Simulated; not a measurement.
# Tl2Ni3Hf, PBE: a self-consistent calculation at fixed positions

Program: an electronic-structure code (development build), plane waves with its own PAW datasets. The cell is a known structure type with other elements put in, at an estimated volume. It was generated, and needn't be a real material.

## Input

Lengths are in Å, energies in eV and positions fractional. Keys for the starting density, mixing and convergence are left out.

```yaml
crystal:
  lattice:
    - [2.86585952, 4.963811, 0.0]
    - [-2.86585952, 4.963811, 0.0]
    - [0.0, 0.0, 3.59535104]
  atoms:
    - { symbol: Tl, position: [0.3333, 0.3334, 0.0] }
    - { symbol: Tl, position: [0.6666, 0.6667, 0.0] }
    - { symbol: Ni, position: [0.5, 0.5, 0.5] }
    - { symbol: Ni, position: [0.5, 0.0, 0.5] }
    - { symbol: Ni, position: [0.0, 0.5, 0.5] }
    - { symbol: Hf, position: [0.0, 0.0, 0.0] }
kpoints:
  mp_grid: { grid: [4, 4, 5], shift: [0.0, 0.0, 0.0] }
magnetization:
  spin_polarized: false
scf:
  occupations: { method: fermi_dirac }
  lower_state_search: "off"
hamiltonian:
  pseudopotentials: { kind: paw }
  xc: pbe
basis:
  ecutwfc: 420
```

## Result

- Free energy: -56125.3304 eV per cell, -9354.2217 eV per atom (its zero depends on the PAW datasets)
- Energy extrapolated to zero smearing: -56125.2347 eV per cell
- Valence electrons: 106
- k-points at the start of the run: 21
- Spin: not polarised

Electrons near each atom are the smooth valence density's integral over a sphere (radii in Å: Tl 1.40, Ni 1.38, Hf 1.40). The spheres may overlap, only waves up to 11 Å⁻¹ are summed, and the values aren't ionic charges.

| Atom | Electrons |
|---|---|
| Tl 1 | 11.81 |
| Tl 2 | 11.81 |
| Ni 3 | 17.83 |
| Ni 4 | 17.82 |
| Ni 5 | 17.82 |
| Hf 6 | 23.55 |

Long-wave Fourier components of the smooth valence density, as its integral over the cell times exp(-iG·r), in electrons:

| h k l | d, Å | Re | Im |
|---|---|---|---|
| 0 1 0 | 4.964 | -4.32 | 0.00 |
| 1 0 0 | 4.964 | -4.32 | 0.00 |
| 1 1 0 | 4.964 | -4.31 | 0.00 |
| 0 0 1 | 3.595 | -8.77 | 0.00 |
| 0 1 1 | 2.912 | 23.6 | 0.00 |
| 0 1 -1 | 2.912 | 23.6 | 0.00 |
| 1 0 1 | 2.912 | 23.6 | 0.00 |
| 1 0 -1 | 2.912 | 23.6 | 0.00 |
| 1 1 1 | 2.912 | 23.6 | 0.00 |
| 1 1 -1 | 2.912 | 23.6 | 0.00 |
| 1 -1 0 | 2.866 | 16.5 | 0.01 |
| 1 2 0 | 2.866 | 16.5 | 0.00 |
| 2 1 0 | 2.866 | 16.5 | 0.00 |
| 0 2 0 | 2.482 | 46.4 | 0.00 |

This state isn't known to be the ground state.
